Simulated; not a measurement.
# Pd4Pu4, PBE: a self-consistent calculation at fixed positions

Program: an electronic-structure code (development build), plane waves with its own PAW datasets. The cell matches entry 2106669 of the Crystallography Open Database, at 1.011 times its volume per atom.

## Input

Lengths are in Å, energies in eV and positions fractional. Keys for the starting density, mixing and convergence are left out.

```yaml
crystal:
  lattice:
    - [7.061, 0.0, 0.0]
    - [0.0, 4.566167, 0.0]
    - [0.0, 0.0, 5.683121]
  atoms:
    - { symbol: Pd, position: [0.0447, 0.25, 0.651] }
    - { symbol: Pd, position: [0.4553, 0.75, 0.151] }
    - { symbol: Pd, position: [0.5447, 0.25, 0.849] }
    - { symbol: Pd, position: [0.9553, 0.75, 0.349] }
    - { symbol: Pu, position: [0.1795, 0.25, 0.1413] }
    - { symbol: Pu, position: [0.3205, 0.75, 0.6413] }
    - { symbol: Pu, position: [0.6795, 0.25, 0.3587] }
    - { symbol: Pu, position: [0.8205, 0.75, 0.8587] }
kpoints:
  mp_grid: { grid: [3, 4, 3], shift: [0.0, 0.5, 0.5] }
magnetization:
  spin_polarized: false
scf:
  occupations: { method: fermi_dirac }
  lower_state_search: "off"
hamiltonian:
  pseudopotentials: { kind: paw }
  xc: pbe
basis:
  ecutwfc: 420
```

## Result

- Free energy: -88173.1564 eV per cell, -11021.6445 eV per atom (its zero depends on the PAW datasets)
- Energy extrapolated to zero smearing: -88172.0356 eV per cell
- Valence electrons: 136
- k-points at the start of the run: 8
- Spin: not polarised

Electrons near each atom are the smooth valence density's integral over a sphere (radii in Å: Pd 1.40, Pu 1.40). The spheres may overlap, only waves up to 11 Å⁻¹ are summed, and the values aren't ionic charges.

| Atom | Electrons |
|---|---|
| Pd 1 | 17.37 |
| Pd 2 | 17.37 |
| Pd 3 | 17.37 |
| Pd 4 | 17.37 |
| Pu 5 | 13.20 |
| Pu 6 | 13.20 |
| Pu 7 | 13.20 |
| Pu 8 | 13.20 |

Long-wave Fourier components of the smooth valence density, as the integral over the cell of the density times exp(-iG·r), in electrons:

| h k l | d, Å | Re | Im |
|---|---|---|---|
| 1 0 1 | 4.427 | -20.9 | 0.00 |
| 1 0 -1 | 4.427 | -20.9 | 0.00 |
| 0 1 1 | 3.560 | 14.8 | 0.00 |
| 0 1 -1 | 3.560 | -14.8 | 0.00 |
| 2 0 0 | 3.530 | 21.6 | 0.00 |
| 1 1 1 | 3.179 | -10.2 | 0.00 |
| 1 1 -1 | 3.179 | -10.2 | 0.00 |
| 1 -1 1 | 3.179 | 10.2 | 0.00 |
| 1 -1 -1 | 3.179 | 10.2 | 0.00 |
| 2 0 1 | 2.999 | 2.45 | 0.00 |
| 2 0 -1 | 2.999 | -2.45 | 0.00 |
| 0 0 2 | 2.842 | -20.0 | 0.00 |
| 2 1 0 | 2.793 | -44.0 | 0.00 |
| 2 -1 0 | 2.793 | 44.0 | 0.00 |

This state isn't known to be the ground state.
